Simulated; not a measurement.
# NbSi, PBE: a self-consistent calculation at fixed positions

Program: an electronic-structure code (development build), plane waves with its own PAW datasets. The cell is a known structure type with other elements put in, then strained and with its atoms displaced. It was generated, and needn't be a real material.

## Input

Lengths are in Å, energies in eV and positions fractional. Keys for the starting density, mixing and convergence are left out.

```yaml
crystal:
  lattice:
    - [2.938048, 0.001166, -0.025178]
    - [0.001166, 3.016441, 0.014763]
    - [-0.028367, 0.016633, 3.347975]
  atoms:
    - { symbol: Nb, position: [0.932506, 0.940826, 0.059443] }
    - { symbol: Si, position: [0.454875, 0.516604, 0.474835] }
kpoints:
  mp_grid: { grid: [6, 6, 5], shift: [0.0, 0.0, 0.5] }
magnetization:
  spin_polarized: false
scf:
  occupations: { method: fermi_dirac }
  lower_state_search: "off"
hamiltonian:
  pseudopotentials: { kind: paw }
  xc: pbe
basis:
  ecutwfc: 420
```

## Result

- Free energy: -5187.8816 eV per cell, -2593.9408 eV per atom (its zero depends on the PAW datasets)
- Energy extrapolated to zero smearing: -5187.8549 eV per cell
- Valence electrons: 17
- k-points at the start of the run: 92
- Spin: not polarised

Electrons near each atom are the smooth valence density's integral over a sphere (radii in Å: Nb 1.40, Si 1.40). The spheres may overlap, only waves up to 11 Å⁻¹ are summed, and the values aren't ionic charges.

| Atom | Electrons |
|---|---|
| Nb 1 | 11.75 |
| Si 2 | 3.90 |

Long-wave Fourier components of the smooth valence density, as its integral over the cell times exp(-iG·r), in electrons:

| h k l | d, Å | Re | Im |
|---|---|---|---|
| 0 0 1 | 3.348 | 5.69 | -3.10 |
| 0 1 0 | 3.016 | 5.27 | 2.69 |
| 1 0 0 | 2.938 | 5.05 | 2.47 |
| 0 1 1 | 2.252 | 4.89 | 0.01 |
| 0 1 -1 | 2.230 | 3.49 | 2.94 |
| 1 0 -1 | 2.227 | 3.37 | 3.22 |
| 1 0 1 | 2.190 | 4.52 | 0.31 |
| 1 1 0 | 2.106 | 2.96 | 2.88 |
| 1 -1 0 | 2.104 | 4.15 | 0.27 |
| 1 -1 -1 | 1.797 | 2.82 | 1.23 |
| 1 1 -1 | 1.787 | 1.32 | 2.66 |
| 1 1 1 | 1.778 | 2.76 | 1.24 |
| 1 -1 1 | 1.766 | 2.84 | -0.78 |
| 0 0 2 | 1.674 | 1.65 | -1.73 |

This state isn't known to be the ground state.
